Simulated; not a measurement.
# Ag2InHo, r2SCANh: a self-consistent calculation at fixed positions

Program: an electronic-structure code (development build), plane waves with its own PAW datasets. The cell is a known structure type with other elements put in, at an estimated volume. It was generated, and needn't be a real material.

## Input

Lengths are in Å, energies in eV and positions fractional. Keys for the starting density, mixing and convergence are left out.

```yaml
crystal:
  lattice:
    - [0.0, 3.436912, 3.436912]
    - [3.436912, 0.0, 3.436912]
    - [3.436912, 3.436912, 0.0]
  atoms:
    - { symbol: Ag, position: [0.25, 0.25, 0.25] }
    - { symbol: Ag, position: [0.75, 0.75, 0.75] }
    - { symbol: In, position: [0.0, 0.0, 0.0] }
    - { symbol: Ho, position: [0.5, 0.5, 0.5] }
kpoints:
  mp_grid: { grid: [3, 3, 3], shift: [0, 0, 0] }
magnetization:
  spin_polarized: false
scf:
  occupations: { method: fermi_dirac }
hamiltonian:
  pseudopotentials: { kind: paw }
  xc: r2scanh
basis:
  ecutwfc: 500
```

## Result

The hybrid ran on the mesh above. Its free energy and density were then corrected to a 5×5×5 mesh, by adding the change that an r2SCAN run showed between the two meshes.

- Free energy: -32145.8516 eV per cell, -8036.4629 eV per atom (its zero depends on the PAW datasets)
- Valence electrons: 72
- Spin: not polarised

Electrons near each atom are the smooth valence density's integral over a sphere (radii in Å: Ag 1.40, In 1.40, Ho 1.40). The spheres may overlap, only waves up to 11 Å⁻¹ are summed, and the values aren't ionic charges.

| Atom | Electrons |
|---|---|
| Ag 1 | 18.19 |
| Ag 2 | 18.19 |
| In 3 | 11.53 |
| Ho 4 | 18.90 |

Long-wave Fourier components of the smooth valence density, as its integral over the cell times exp(-iG·r), in electrons:

| h k l | d, Å | Re | Im |
|---|---|---|---|
| 0 0 1 | 3.969 | -6.51 | 0.00 |
| 0 1 0 | 3.969 | -6.51 | 0.00 |
| 1 0 0 | 3.969 | -6.51 | 0.00 |
| 1 1 1 | 3.969 | -6.51 | 0.00 |
| 0 1 1 | 3.437 | -4.53 | 0.00 |
| 1 0 1 | 3.437 | -4.54 | 0.00 |
| 1 1 0 | 3.437 | -4.53 | 0.00 |
| 0 1 -1 | 2.430 | 38.5 | 0.00 |
| 1 0 -1 | 2.430 | 38.5 | 0.00 |
| 1 1 2 | 2.430 | 38.5 | 0.00 |
| 1 2 1 | 2.430 | 38.6 | 0.00 |
| 1 -1 0 | 2.430 | 38.5 | 0.00 |
| 2 1 1 | 2.430 | 38.5 | 0.00 |
| 0 1 2 | 2.072 | -4.82 | 0.00 |

This state isn't known to be the ground state.
